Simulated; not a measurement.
# NaS2Cr, PBE0: a self-consistent calculation at fixed positions

Program: an electronic-structure code (development build), plane waves with its own PAW datasets. The cell is strained, with displaced atoms. It was generated, and needn't be a real material.

## Input

Lengths are in Å, energies in eV and positions fractional. Keys for the starting density, mixing and convergence are left out.

```yaml
crystal:
  lattice:
    - [3.610923, 0.003388, 0.062743]
    - [-1.802527, 3.071798, -0.074757]
    - [-1.68914, 0.930709, 6.61387]
  atoms:
    - { symbol: Na, position: [0.462283, 0.440242, 0.491445] }
    - { symbol: S, position: [0.31596, 0.728483, 0.816594] }
    - { symbol: S, position: [0.746937, 0.204301, 0.185966] }
    - { symbol: Cr, position: [0.947483, 0.005133, 0.002619], spin: 3.0 }
kpoints:
  mp_grid: { grid: [6, 6, 3], shift: [0, 0, 0] }
magnetization:
  spin_polarized: true
scf:
  occupations: { method: fermi_dirac }
hamiltonian:
  pseudopotentials: { kind: paw }
  xc: pbe0
basis:
  ecutwfc: 420
```

## Result

- Free energy: -6672.4855 eV per cell, -1668.1214 eV per atom (its zero depends on the PAW datasets)
- Energy extrapolated to zero smearing: -6672.4855 eV per cell
- Valence electrons: 35
- k-points at the start of the run: 56
- Spin: collinear
- Total spin moment of the cell: about 3.0 μB

Electrons near each atom are the smooth valence density's integral over a sphere (radii in Å: Na 1.40, S 1.32, Cr 1.40). The spheres may overlap, only waves up to 11 Å⁻¹ are summed, and the values aren't ionic charges. The spin moments are the program's own, from other spheres that don't overlap.

| Atom | Electrons | Spin moment, μB |
|---|---|---|
| Na 1 | 8.25 | 0.00 |
| S 2 | 5.52 | -0.05 |
| S 3 | 5.68 | -0.03 |
| Cr 4 | 13.74 | 2.45 |

Long-wave Fourier components of the smooth valence density, as the integral over the cell of the density times exp(-iG·r), in electrons:

| h k l | d, Å | Re | Im |
|---|---|---|---|
| 0 0 1 | 6.655 | 8.56 | -0.68 |
| 0 0 2 | 3.327 | 12.4 | 0.49 |
| 1 0 0 | 3.086 | 1.23 | 1.72 |
| 1 -1 -1 | 3.051 | 0.76 | 5.32 |
| 0 1 0 | 3.050 | 3.62 | -2.68 |
| 1 -1 0 | 3.006 | 10.4 | 4.62 |
| 1 0 -1 | 2.961 | 10.1 | 5.41 |
| 0 1 1 | 2.914 | 10.7 | 1.36 |
| 1 0 1 | 2.662 | 17.6 | 3.78 |
| 0 1 -1 | 2.650 | 18.4 | 2.70 |
| 1 -1 -2 | 2.588 | 16.5 | 0.55 |
| 1 -1 1 | 2.507 | -0.12 | 4.17 |
| 1 0 -2 | 2.438 | -0.40 | 2.47 |
| 0 1 2 | 2.403 | 0.09 | -3.83 |

This state isn't known to be the ground state. A hybrid can settle in a wrong state on a partly filled d or f shell, so these values are doubtful.
